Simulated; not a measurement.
# Cl2Gd2C, a composed functional: a self-consistent calculation at fixed positions

Program: an electronic-structure code (development build), plane waves with its own PAW datasets. The cell is strained, with displaced atoms. It was generated, and needn't be a real material.

## Input

Lengths are in Å, energies in eV and positions fractional. Keys for the starting density, mixing and convergence are left out.

```yaml
crystal:
  lattice:
    - [1.847966, 3.22831, 0.028445]
    - [-1.895862, 3.255963, 0.028218]
    - [0.000569, 0.082231, 9.44947]
  atoms:
    - { symbol: Cl, position: [0.292843, 0.372383, 0.831847] }
    - { symbol: Cl, position: [0.615549, 0.761596, 0.149262] }
    - { symbol: Gd, position: [0.286665, 0.323469, 0.351383], spin: 7.0 }
    - { symbol: Gd, position: [0.759777, 0.542595, 0.64142], spin: 7.0 }
    - { symbol: C, position: [0.993851, 0.004785, 0.500608] }
kpoints:
  mp_grid: { grid: [3, 3, 1], shift: [0, 0, 0] }
magnetization:
  spin_polarized: true
scf:
  occupations: { method: methfessel_paxton, width: 0.0276 }
hamiltonian:
  pseudopotentials: { kind: paw }
  xc: { exchange: pbe, correlation: pbe, exx: { coeff: 0.315 } }
basis:
  ecutwfc: 420
```

## Result

The hybrid ran on the mesh above. Its free energy and density were then corrected to a 6×6×2 mesh, by adding the change that a PBE run showed between the two meshes.

- Free energy: -21086.4967 eV per cell, -4217.2993 eV per atom (its zero depends on the PAW datasets)
- Valence electrons: 54
- k-points at the start of the run: 5
- Spin: collinear
- Total spin moment of the cell: about 14.0 μB

Electrons near each atom are the smooth valence density's integral over a sphere (radii in Å: Cl 1.28, Gd 1.40, C 1.06). The spheres may overlap, only waves up to 11 Å⁻¹ are summed, and the values aren't ionic charges. The spin moments are the program's own, from other spheres that don't overlap.

| Atom | Electrons | Spin moment, μB |
|---|---|---|
| Cl 1 | 6.30 | -0.02 |
| Cl 2 | 6.25 | -0.02 |
| Gd 3 | 15.67 | 6.94 |
| Gd 4 | 15.84 | 6.86 |
| C 5 | 3.74 | -0.15 |

Long-wave Fourier components of the smooth valence density, as its integral over the cell times exp(-iG·r), in electrons:

| h k l | d, Å | Re | Im |
|---|---|---|---|
| 0 0 1 | 9.448 | -17.3 | -0.01 |
| 0 0 2 | 4.724 | -7.62 | -0.89 |
| 0 1 0 | 3.263 | -15.3 | -5.99 |
| 1 1 0 | 3.241 | -14.1 | -2.78 |
| 1 0 0 | 3.221 | -3.01 | -0.75 |
| 0 0 3 | 3.150 | 9.77 | 0.03 |
| 0 1 1 | 3.092 | 1.03 | -1.78 |
| 1 1 1 | 3.083 | 10.4 | 6.76 |
| 0 1 -1 | 3.076 | 10.2 | 11.5 |
| 1 0 1 | 3.057 | -15.1 | 2.87 |
| 1 1 -1 | 3.050 | -6.39 | -2.00 |
| 1 0 -1 | 3.041 | 7.84 | -4.75 |
| 0 1 2 | 2.696 | 21.5 | 4.89 |
| 1 1 2 | 2.695 | -12.2 | -3.88 |

This state isn't known to be the ground state.
